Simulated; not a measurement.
# PrSr7F16, r2SCAN: a self-consistent calculation at fixed positions

Program: an electronic-structure code (development build), plane waves with its own PAW datasets. The cell is a crystal's, with a point defect. It was generated, and needn't be a real material.

## Input

Lengths are in Å, energies in eV and positions fractional. Keys for the starting density, mixing and convergence are left out.

```yaml
crystal:
  lattice:
    - [0.0, 5.75789705, 5.75789705]
    - [5.75789705, 0.0, 5.75789705]
    - [5.75789705, 5.75789705, 0.0]
  atoms:
    - { symbol: Pr, position: [0.0, 0.0, 0.0], spin: 1.0 }
    - { symbol: Sr, position: [0.0, 0.0, 0.5] }
    - { symbol: Sr, position: [0.0, 0.5, 0.0] }
    - { symbol: Sr, position: [0.0, 0.5, 0.5] }
    - { symbol: Sr, position: [0.5, 0.0, 0.0] }
    - { symbol: Sr, position: [0.5, 0.0, 0.5] }
    - { symbol: Sr, position: [0.5, 0.5, 0.0] }
    - { symbol: Sr, position: [0.5, 0.5, 0.5] }
    - { symbol: F, position: [0.1244311, 0.1244311, 0.1244311] }
    - { symbol: F, position: [0.1244311, 0.1244311, 0.6267067] }
    - { symbol: F, position: [0.1244311, 0.6267067, 0.1244311] }
    - { symbol: F, position: [0.125, 0.625, 0.625] }
    - { symbol: F, position: [0.6267067, 0.1244311, 0.1244311] }
    - { symbol: F, position: [0.625, 0.125, 0.625] }
    - { symbol: F, position: [0.625, 0.625, 0.125] }
    - { symbol: F, position: [0.625, 0.625, 0.625] }
    - { symbol: F, position: [0.375, 0.375, 0.375] }
    - { symbol: F, position: [0.375, 0.375, 0.875] }
    - { symbol: F, position: [0.375, 0.875, 0.375] }
    - { symbol: F, position: [0.3732933, 0.8755689, 0.8755689] }
    - { symbol: F, position: [0.875, 0.375, 0.375] }
    - { symbol: F, position: [0.8755689, 0.3732933, 0.8755689] }
    - { symbol: F, position: [0.8755689, 0.8755689, 0.3732933] }
    - { symbol: F, position: [0.8755689, 0.8755689, 0.8755689] }
kpoints:
  mp_grid: { grid: [3, 3, 3], shift: [0.0, 0.0, 0.0] }
magnetization:
  spin_polarized: true
scf:
  occupations: { method: fermi_dirac }
hamiltonian:
  pseudopotentials: { kind: paw }
  xc: r2scan
basis:
  ecutwfc: 500
total_charge: 2
```

## Result

- Free energy: -44858.5319 eV per cell, -1869.1055 eV per atom (its zero depends on the PAW datasets)
- Energy extrapolated to zero smearing: -44858.3946 eV per cell
- Valence electrons: 193
- k-points at the start of the run: 14 (the crystal's symmetry wasn't imposed)
- Spin: collinear
- Total spin moment of the cell: about 1.4 μB

Electrons near each atom are the smooth valence density's integral over a sphere (radii in Å: Pr 1.40, Sr 1.40, F 0.96). The spheres may overlap, only waves up to 11 Å⁻¹ are summed, and the values aren't ionic charges. The spin moments are the program's own, from other spheres that don't overlap.

| Atom | Electrons | Spin moment, μB |
|---|---|---|
| Pr 1 | 9.97 | 1.51 |
| Sr 2 | 8.03 | 0.00 |
| Sr 3 | 8.03 | 0.00 |
| Sr 4 | 8.03 | 0.00 |
| Sr 5 | 8.03 | 0.00 |
| Sr 6 | 8.03 | 0.00 |
| Sr 7 | 8.03 | 0.00 |
| Sr 8 | 8.03 | 0.00 |
| F 9 | 6.73 | -0.02 |
| F 10 | 6.72 | -0.03 |
| F 11 | 6.73 | -0.01 |
| F 12 | 6.73 | -0.01 |
| F 13 | 6.73 | -0.02 |
| F 14 | 6.73 | -0.01 |
| F 15 | 6.73 | 0.00 |
| F 16 | 6.73 | -0.01 |
| F 17 | 6.73 | -0.01 |
| F 18 | 6.73 | 0.00 |
| F 19 | 6.73 | -0.01 |
| F 20 | 6.73 | -0.02 |
| F 21 | 6.73 | -0.01 |
| F 22 | 6.73 | -0.01 |
| F 23 | 6.72 | -0.03 |
| F 24 | 6.73 | -0.02 |

Long-wave Fourier components of the smooth valence density, as its integral over the cell times exp(-iG·r), in electrons:

| h k l | d, Å | Re | Im |
|---|---|---|---|
| 0 1 0 | 6.649 | 2.17 | 0.00 |
| 1 0 0 | 6.649 | 2.18 | 0.00 |
| 0 0 1 | 6.649 | 2.19 | 0.00 |
| 1 1 1 | 6.649 | 2.18 | 0.00 |
| 0 1 1 | 5.758 | 2.33 | 0.00 |
| 1 0 1 | 5.758 | 2.33 | 0.00 |
| 1 1 0 | 5.758 | 2.33 | 0.00 |
| 0 1 -1 | 4.071 | 1.34 | 0.00 |
| 1 0 -1 | 4.071 | 1.36 | 0.00 |
| 1 1 2 | 4.071 | 1.36 | 0.00 |
| 1 2 1 | 4.071 | 1.33 | 0.00 |
| 1 -1 0 | 4.071 | 1.33 | 0.00 |
| 2 1 1 | 4.071 | 1.34 | 0.00 |
| 0 1 2 | 3.472 | 1.22 | 0.00 |

This state isn't known to be the ground state. An open f shell has many self-consistent states, and a run often ends in a higher one.
